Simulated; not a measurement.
# FeSnAg2S8Ga2Cd, r2SCAN: a self-consistent calculation at fixed positions

Program: an electronic-structure code (development build), plane waves with its own PAW datasets. The cell is a stack of two films. It was generated, and needn't be a real material.

## Input

Lengths are in Å, energies in eV and positions fractional. Keys for the starting density, mixing and convergence are left out.

```yaml
crystal:
  lattice:
    - [6.664518, -0.043401, -0.024866]
    - [2.477312, -5.154423, -0.004235]
    - [-0.039635, -0.01006, 10.924824]
  atoms:
    - { symbol: Fe, position: [0.489817, 0.818634, 0.025735] }
    - { symbol: Sn, position: [0.71253, 0.211631, 0.284783] }
    - { symbol: Ag, position: [0.102272, 0.519193, 0.146432] }
    - { symbol: Ag, position: [0.319035, 0.903047, 0.406315] }
    - { symbol: S, position: [0.398885, 0.110224, 0.217155] }
    - { symbol: S, position: [0.025062, 0.806847, 0.343014] }
    - { symbol: S, position: [0.610407, 0.509077, 0.475444] }
    - { symbol: S, position: [0.810384, 0.426989, 0.080619] }
    - { symbol: Ga, position: [0.794836, 0.22174, 0.631601] }
    - { symbol: Ga, position: [0.421221, 0.90375, 0.736249] }
    - { symbol: Cd, position: [0.028571, 0.616392, 0.850464] }
    - { symbol: S, position: [0.462098, 0.155229, 0.589] }
    - { symbol: S, position: [0.119265, 0.832963, 0.669922] }
    - { symbol: S, position: [0.686585, 0.502725, 0.798338] }
    - { symbol: S, position: [0.365345, 0.182676, 0.907537] }
kpoints:
  mp_grid: { grid: [3, 4, 2], shift: [0.5, 0.0, 0.5] }
magnetization:
  spin_polarized: false
scf:
  occupations: { method: gaussian, width: 0.0956 }
  lower_state_search: "off"
hamiltonian:
  pseudopotentials: { kind: paw }
  xc: r2scan
basis:
  ecutwfc: 500
```

## Result

- Free energy: -48828.9312 eV per cell, -3255.2621 eV per atom (its zero depends on the PAW datasets)
- Energy extrapolated to zero smearing: -48828.9298 eV per cell
- Valence electrons: 162
- k-points at the start of the run: 12
- Spin: not polarised

Electrons near each atom are the smooth valence density's integral over a sphere (radii in Å: Fe 1.40, Sn 1.40, Ag 1.40, S 1.32, Ga 1.40, Cd 1.40). The spheres may overlap, only waves up to 11 Å⁻¹ are summed, and the values aren't ionic charges.

| Atom | Electrons |
|---|---|
| Fe 1 | 15.21 |
| Sn 2 | 12.12 |
| Ag 3 | 18.11 |
| Ag 4 | 18.14 |
| S 5 | 5.32 |
| S 6 | 5.34 |
| S 7 | 5.37 |
| S 8 | 5.28 |
| Ga 9 | 12.06 |
| Ga 10 | 12.26 |
| Cd 11 | 18.56 |
| S 12 | 5.32 |
| S 13 | 5.31 |
| S 14 | 5.35 |
| S 15 | 5.34 |

Long-wave Fourier components of the smooth valence density, as its integral over the cell times exp(-iG·r), in electrons:

| h k l | d, Å | Re | Im |
|---|---|---|---|
| 0 0 1 | 10.925 | 6.30 | -0.45 |
| 1 0 0 | 5.988 | -7.65 | -12.2 |
| 0 0 2 | 5.462 | -13.8 | 1.64 |
| 1 0 -1 | 5.267 | 15.1 | -4.83 |
| 1 0 1 | 5.234 | 4.73 | -3.05 |
| 1 1 0 | 5.183 | -9.05 | -12.1 |
| 0 1 0 | 5.138 | 2.74 | 15.6 |
| 1 1 -1 | 4.691 | -39.9 | 12.2 |
| 1 1 1 | 4.674 | -32.1 | 5.93 |
| 0 1 1 | 4.653 | -34.7 | 14.6 |
| 0 1 -1 | 4.646 | -18.4 | 14.0 |
| 1 0 -2 | 4.051 | -26.2 | -3.69 |
| 1 0 2 | 4.021 | -4.70 | -4.12 |
| 1 1 -2 | 3.768 | -4.24 | -20.3 |

This state isn't known to be the ground state.
